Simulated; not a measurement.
# Gd2Mo2C3, r2SCAN: a self-consistent calculation at fixed positions

Program: an electronic-structure code (development build), plane waves with its own PAW datasets. The cell is strained, with displaced atoms. It was generated, and needn't be a real material.

## Input

Lengths are in Å, energies in eV and positions fractional. Keys for the starting density, mixing and convergence are left out.

```yaml
crystal:
  lattice:
    - [-0.07258, 3.404275, -0.031369]
    - [5.858285, -1.830436, 0.280349]
    - [1.979979, 0.000624, -5.361088]
  atoms:
    - { symbol: Gd, position: [0.354156, 0.757603, 0.80241] }
    - { symbol: Gd, position: [0.566372, 0.200189, 0.174176] }
    - { symbol: Mo, position: [0.180368, 0.343628, 0.664733] }
    - { symbol: Mo, position: [0.843302, 0.683675, 0.331894] }
    - { symbol: C, position: [0.199926, 0.489735, 0.229449] }
    - { symbol: C, position: [0.795457, 0.514176, 0.726535] }
    - { symbol: C, position: [0.995567, 0.966351, 0.000588] }
kpoints:
  mp_grid: { grid: [6, 3, 4], shift: [0.0, 0.5, 0.0] }
magnetization:
  spin_polarized: true
scf:
  occupations: { method: fermi_dirac }
hamiltonian:
  pseudopotentials: { kind: paw }
  xc: r2scan
basis:
  ecutwfc: 500
```

## Result

- Free energy: -29382.9355 eV per cell, -4197.5622 eV per atom (its zero depends on the PAW datasets)
- Energy extrapolated to zero smearing: -29382.8936 eV per cell
- Valence electrons: 76
- k-points at the start of the run: 38
- Spin: collinear
- Total spin moment of the cell: about 14.0 μB

Electrons near each atom are the smooth valence density's integral over a sphere (radii in Å: Gd 1.40, Mo 1.40, C 1.06). The spheres may overlap, only waves up to 11 Å⁻¹ are summed, and the values aren't ionic charges. The spin moments are the program's own, from other spheres that don't overlap.

| Atom | Electrons | Spin moment, μB |
|---|---|---|
| Gd 1 | 16.06 | 6.78 |
| Gd 2 | 15.84 | 6.92 |
| Mo 3 | 12.88 | -0.12 |
| Mo 4 | 12.85 | -0.06 |
| C 5 | 3.76 | -0.03 |
| C 6 | 4.11 | -0.03 |
| C 7 | 3.71 | -0.08 |

Long-wave Fourier components of the smooth valence density, as its integral over the cell times exp(-iG·r), in electrons:

| h k l | d, Å | Re | Im |
|---|---|---|---|
| 0 1 0 | 5.549 | -9.33 | 2.53 |
| 0 0 1 | 5.445 | 3.57 | 0.74 |
| 0 1 1 | 4.657 | 1.35 | -5.75 |
| 0 1 -1 | 3.404 | 16.8 | 2.76 |
| 1 -1 0 | 3.295 | -6.39 | -2.36 |
| 1 0 0 | 3.211 | -4.56 | -4.83 |
| 1 -1 -1 | 2.918 | 11.2 | 0.39 |
| 1 0 1 | 2.899 | 10.4 | 0.55 |
| 0 2 1 | 2.846 | -16.8 | -2.45 |
| 0 1 2 | 2.804 | -16.6 | -2.42 |
| 0 2 0 | 2.774 | -18.5 | -2.66 |
| 1 -1 1 | 2.730 | -24.6 | -3.34 |
| 0 0 2 | 2.723 | -21.9 | -3.33 |
| 1 0 -1 | 2.650 | -23.4 | -2.12 |

This state isn't known to be the ground state.
